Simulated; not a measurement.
# Ti4O6, r2SCAN: a self-consistent calculation at fixed positions

Program: an electronic-structure code (development build), plane waves with its own PAW datasets. The cell is strained, with displaced atoms. It was generated, and needn't be a real material.

## Input

Lengths are in Å, energies in eV and positions fractional. Keys for the starting density, mixing and convergence are left out.

```yaml
crystal:
  lattice:
    - [5.5797309, -0.00743249, 0.01728447]
    - [3.04659147, 4.67089582, 0.03116115]
    - [3.06414579, 1.66948795, 4.37608501]
  atoms:
    - { symbol: Ti, position: [0.07383762, 0.11222192, 0.10091203], spin: 1.0 }
    - { symbol: Ti, position: [0.42331868, 0.38575782, 0.41621955], spin: 1.0 }
    - { symbol: Ti, position: [0.90011548, 0.88281898, 0.90967039], spin: 1.0 }
    - { symbol: Ti, position: [0.61450122, 0.59891055, 0.59694166], spin: 1.0 }
    - { symbol: O, position: [0.71027419, 0.79432981, 0.26983773] }
    - { symbol: O, position: [0.25267721, 0.71268094, 0.78835594] }
    - { symbol: O, position: [0.808133, 0.23969148, 0.69070162] }
    - { symbol: O, position: [0.33027866, 0.19982986, 0.7291313] }
    - { symbol: O, position: [0.7478818, 0.31796939, 0.19156152] }
    - { symbol: O, position: [0.21250076, 0.76169673, 0.28738419] }
kpoints:
  mp_grid: { grid: [4, 4, 4], shift: [0.0, 0.0, 0.5] }
magnetization:
  spin_polarized: true
scf:
  occupations: { method: fermi_dirac, width: 0.0321 }
hamiltonian:
  pseudopotentials: { kind: paw }
  xc: r2scan
basis:
  ecutwfc: 500
```

## Result

- Free energy: -13419.3888 eV per cell, -1341.9389 eV per atom (its zero depends on the PAW datasets)
- Energy extrapolated to zero smearing: -13419.3887 eV per cell
- Valence electrons: 84
- k-points at the start of the run: 32
- Spin: collinear
- Total spin moment of the cell: about 0.0 μB

Electrons near each atom are the smooth valence density's integral over a sphere (radii in Å: Ti 1.40, O 0.95). The spheres may overlap, only waves up to 11 Å⁻¹ are summed, and the values aren't ionic charges. The spin moments are the program's own, from other spheres that don't overlap.

| Atom | Electrons | Spin moment, μB |
|---|---|---|
| Ti 1 | 14.61 | 0.09 |
| Ti 2 | 15.63 | -0.06 |
| Ti 3 | 14.59 | -0.09 |
| Ti 4 | 15.10 | 0.06 |
| O 5 | 6.40 | 0.00 |
| O 6 | 6.22 | 0.00 |
| O 7 | 6.17 | 0.00 |
| O 8 | 6.45 | 0.00 |
| O 9 | 6.51 | 0.00 |
| O 10 | 6.12 | 0.00 |

Long-wave Fourier components of the smooth valence density, as its integral over the cell times exp(-iG·r), in electrons:

| h k l | d, Å | Re | Im |
|---|---|---|---|
| 1 1 1 | 4.671 | -0.92 | -0.94 |
| 1 0 0 | 4.373 | -0.32 | 3.30 |
| 0 0 1 | 4.359 | -1.75 | 0.13 |
| 0 1 0 | 4.357 | -0.18 | -0.03 |
| 0 1 1 | 3.859 | 18.7 | 1.12 |
| 1 0 1 | 3.844 | 23.1 | -1.39 |
| 1 1 0 | 3.818 | 19.8 | -0.41 |
| 1 1 2 | 2.791 | -28.6 | -0.45 |
| 2 1 1 | 2.783 | -28.0 | 3.09 |
| 1 2 1 | 2.781 | -30.1 | 1.55 |
| 1 -1 0 | 2.660 | 17.2 | -2.62 |
| 1 0 -1 | 2.652 | 18.2 | 1.04 |
| 0 1 -1 | 2.640 | 16.8 | 1.20 |
| 1 2 2 | 2.399 | 0.50 | -2.32 |

This state isn't known to be the ground state.
